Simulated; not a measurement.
# P2Ni2Y, r2SCAN: a self-consistent calculation at fixed positions

Program: an electronic-structure code (development build), plane waves with its own PAW datasets. The cell is strained, with displaced atoms. It was generated, and needn't be a real material.

## Input

Lengths are in Å, energies in eV and positions fractional. Keys for the starting density, mixing and convergence are left out.

```yaml
crystal:
  lattice:
    - [-0.056081, 3.902203, 0.015541]
    - [3.869025, -0.056081, -0.016098]
    - [1.925937, 1.90427, -4.683208]
  atoms:
    - { symbol: P, position: [0.321628, 0.304667, 0.329924] }
    - { symbol: P, position: [0.641857, 0.705998, 0.746413] }
    - { symbol: Ni, position: [0.762002, 0.223227, 0.537528] }
    - { symbol: Ni, position: [0.234686, 0.817055, 0.493167] }
    - { symbol: "Y", position: [0.983596, 0.924969, 0.000893] }
kpoints:
  mp_grid: { grid: [5, 5, 4], shift: [0.0, 0.0, 0.0] }
magnetization:
  spin_polarized: false
scf:
  occupations: { method: tetrahedron }
  lower_state_search: "off"
hamiltonian:
  pseudopotentials: { kind: paw }
  xc: r2scan
basis:
  ecutwfc: 500
```

## Result

- Free energy: -17070.2269 eV per cell, -3414.0454 eV per atom (its zero depends on the PAW datasets)
- Valence electrons: 57
- k-points at the start of the run: 51
- Spin: not polarised

Electrons near each atom are the smooth valence density's integral over a sphere (radii in Å: P 1.39, Ni 1.38, Y 1.40). The spheres may overlap, only waves up to 11 Å⁻¹ are summed, and the values aren't ionic charges.

| Atom | Electrons |
|---|---|
| P 1 | 6.46 |
| P 2 | 5.68 |
| Ni 3 | 18.81 |
| Ni 4 | 18.85 |
| Y 5 | 9.00 |

Long-wave Fourier components of the smooth valence density, as the integral over the cell of the density times exp(-iG·r), in electrons:

| h k l | d, Å | Re | Im |
|---|---|---|---|
| 0 0 1 | 4.683 | -25.3 | 3.42 |
| 1 0 0 | 3.611 | 6.20 | 0.40 |
| 1 0 1 | 3.591 | -3.66 | 1.63 |
| 0 1 1 | 3.585 | -2.87 | 5.05 |
| 0 1 0 | 3.565 | 12.7 | 1.88 |
| 1 -1 0 | 2.787 | -16.9 | -4.66 |
| 1 1 1 | 2.708 | -19.0 | 7.59 |
| 1 0 -1 | 2.447 | 7.11 | 1.28 |
| 0 1 2 | 2.439 | 5.22 | 0.90 |
| 1 0 2 | 2.428 | 14.1 | -1.87 |
| 0 1 -1 | 2.420 | -4.88 | 2.57 |
| 1 -1 -1 | 2.407 | 26.4 | 4.02 |
| 1 -1 1 | 2.383 | 23.4 | -0.45 |
| 1 1 2 | 2.344 | 25.9 | -5.40 |

This state isn't known to be the ground state. Spin polarisation was switched off, and a magnetic state may lie much lower.
